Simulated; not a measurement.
# BaHAlGa, r2SCAN: a self-consistent calculation at fixed positions

Program: an electronic-structure code (development build), plane waves with its own PAW datasets. The cell is a known structure type with other elements put in, at an estimated volume. It was generated, and needn't be a real material.

## Input

Lengths are in Å, energies in eV and positions fractional. Keys for the starting density, mixing and convergence are left out.

```yaml
crystal:
  lattice:
    - [4.339706, 0.0, 0.0]
    - [-2.169853, 3.758297, 0.0]
    - [0.0, 0.0, 5.317111]
  atoms:
    - { symbol: Ba, position: [0.0, 0.0, 0.0] }
    - { symbol: H, position: [0.6667, 0.3333, 0.8759] }
    - { symbol: Al, position: [0.3333, 0.6667, 0.4555] }
    - { symbol: Ga, position: [0.6667, 0.3333, 0.5423] }
kpoints:
  mp_grid: { grid: [5, 5, 4], shift: [0.0, 0.0, 0.5] }
magnetization:
  spin_polarized: false
scf:
  occupations: { method: fermi_dirac }
  lower_state_search: "off"
hamiltonian:
  pseudopotentials: { kind: paw }
  xc: r2scan
basis:
  ecutwfc: 500
```

## Result

- Free energy: -10312.2701 eV per cell, -2578.0675 eV per atom (its zero depends on the PAW datasets)
- Energy extrapolated to zero smearing: -10312.2061 eV per cell
- Valence electrons: 27
- k-points at the start of the run: 30
- Spin: not polarised

Electrons near each atom are the smooth valence density's integral over a sphere (radii in Å: Ba 1.40, H 0.66, Al 1.40, Ga 1.40). The spheres may overlap, only waves up to 11 Å⁻¹ are summed, and the values aren't ionic charges.

| Atom | Electrons |
|---|---|
| Ba 1 | 7.39 |
| H 2 | 0.67 |
| Al 3 | 2.10 |
| Ga 4 | 12.15 |

Long-wave Fourier components of the smooth valence density, as its integral over the cell times exp(-iG·r), in electrons:

| h k l | d, Å | Re | Im |
|---|---|---|---|
| 0 0 1 | 5.317 | -5.40 | 3.10 |
| 0 1 0 | 3.758 | -1.21 | -8.60 |
| 1 0 0 | 3.758 | -1.21 | 8.60 |
| 1 -1 0 | 3.758 | -1.22 | -8.60 |
| 0 1 1 | 3.069 | 10.7 | 5.42 |
| 0 1 -1 | 3.069 | 5.29 | 8.16 |
| 1 0 1 | 3.069 | 5.29 | -8.16 |
| 1 0 -1 | 3.069 | 10.7 | -5.42 |
| 1 -1 1 | 3.069 | 10.7 | 5.41 |
| 1 -1 -1 | 3.069 | 5.30 | 8.16 |
| 0 0 2 | 2.659 | 10.2 | -3.47 |
| 0 1 2 | 2.170 | -4.41 | -3.97 |
| 0 1 -2 | 2.170 | 1.00 | -7.17 |
| 1 0 2 | 2.170 | 1.00 | 7.17 |

This state isn't known to be the ground state.
